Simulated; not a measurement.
# F6ZrV, a composed functional: a self-consistent calculation at fixed positions

Program: an electronic-structure code (development build), plane waves with its own PAW datasets. The cell matches entry 1532182 of the Crystallography Open Database, at 1.038 times its volume per atom.

## Input

Lengths are in Å, energies in eV and positions fractional. Keys for the starting density, mixing and convergence are left out.

```yaml
crystal:
  lattice:
    - [0.0, 4.110982, 4.110982]
    - [4.110982, 0.0, 4.110982]
    - [4.110982, 4.110982, 0.0]
  atoms:
    - { symbol: F, position: [0.24575, 0.75425, 0.24575] }
    - { symbol: F, position: [0.24575, 0.75425, 0.75425] }
    - { symbol: F, position: [0.75425, 0.24575, 0.75425] }
    - { symbol: F, position: [0.75425, 0.24575, 0.24575] }
    - { symbol: F, position: [0.24575, 0.24575, 0.75425] }
    - { symbol: F, position: [0.75425, 0.75425, 0.24575] }
    - { symbol: Zr, position: [0.0, 0.0, 0.0] }
    - { symbol: V, position: [0.5, 0.5, 0.5] }
kpoints:
  mp_grid: { grid: [2, 2, 2], shift: [0, 0, 0] }
magnetization:
  spin_polarized: false
scf:
  occupations: { method: fermi_dirac }
hamiltonian:
  pseudopotentials: { kind: paw }
  xc: { exchange: pbe, correlation: pbe, exx: { coeff: 0.139 } }
basis:
  ecutwfc: 420
```

## Result

The hybrid ran on the mesh above. Its free energy and density were then corrected to a 4×4×4 mesh, by adding the change that a PBE run showed between the two meshes.

- Free energy: -11954.2050 eV per cell, -1494.2756 eV per atom (its zero depends on the PAW datasets)
- Valence electrons: 67
- k-points at the start of the run: 3
- Spin: not polarised

Electrons near each atom are the smooth valence density's integral over a sphere (radii in Å: F 0.96, Zr 1.40, V 1.40). The spheres may overlap, only waves up to 11 Å⁻¹ are summed, and the values aren't ionic charges.

| Atom | Electrons |
|---|---|
| F 1 | 6.76 |
| F 2 | 6.76 |
| F 3 | 6.76 |
| F 4 | 6.76 |
| F 5 | 6.76 |
| F 6 | 6.76 |
| Zr 7 | 10.42 |
| V 8 | 12.04 |

Long-wave Fourier components of the smooth valence density, as its integral over the cell times exp(-iG·r), in electrons:

| h k l | d, Å | Re | Im |
|---|---|---|---|
| 0 0 1 | 4.747 | -1.00 | 0.00 |
| 0 1 0 | 4.747 | -1.00 | 0.00 |
| 1 0 0 | 4.747 | -1.00 | 0.00 |
| 1 1 1 | 4.747 | -1.00 | 0.00 |
| 0 1 1 | 4.111 | 29.8 | 0.00 |
| 1 0 1 | 4.111 | 29.8 | 0.00 |
| 1 1 0 | 4.111 | 29.8 | 0.00 |
| 0 1 -1 | 2.907 | 2.90 | 0.00 |
| 1 0 -1 | 2.907 | 2.90 | 0.00 |
| 1 1 2 | 2.907 | 2.90 | 0.00 |
| 1 2 1 | 2.907 | 2.90 | 0.00 |
| 1 -1 0 | 2.907 | 2.90 | 0.00 |
| 2 1 1 | 2.907 | 2.90 | 0.00 |
| 0 1 2 | 2.479 | -2.84 | 0.00 |

This state isn't known to be the ground state.
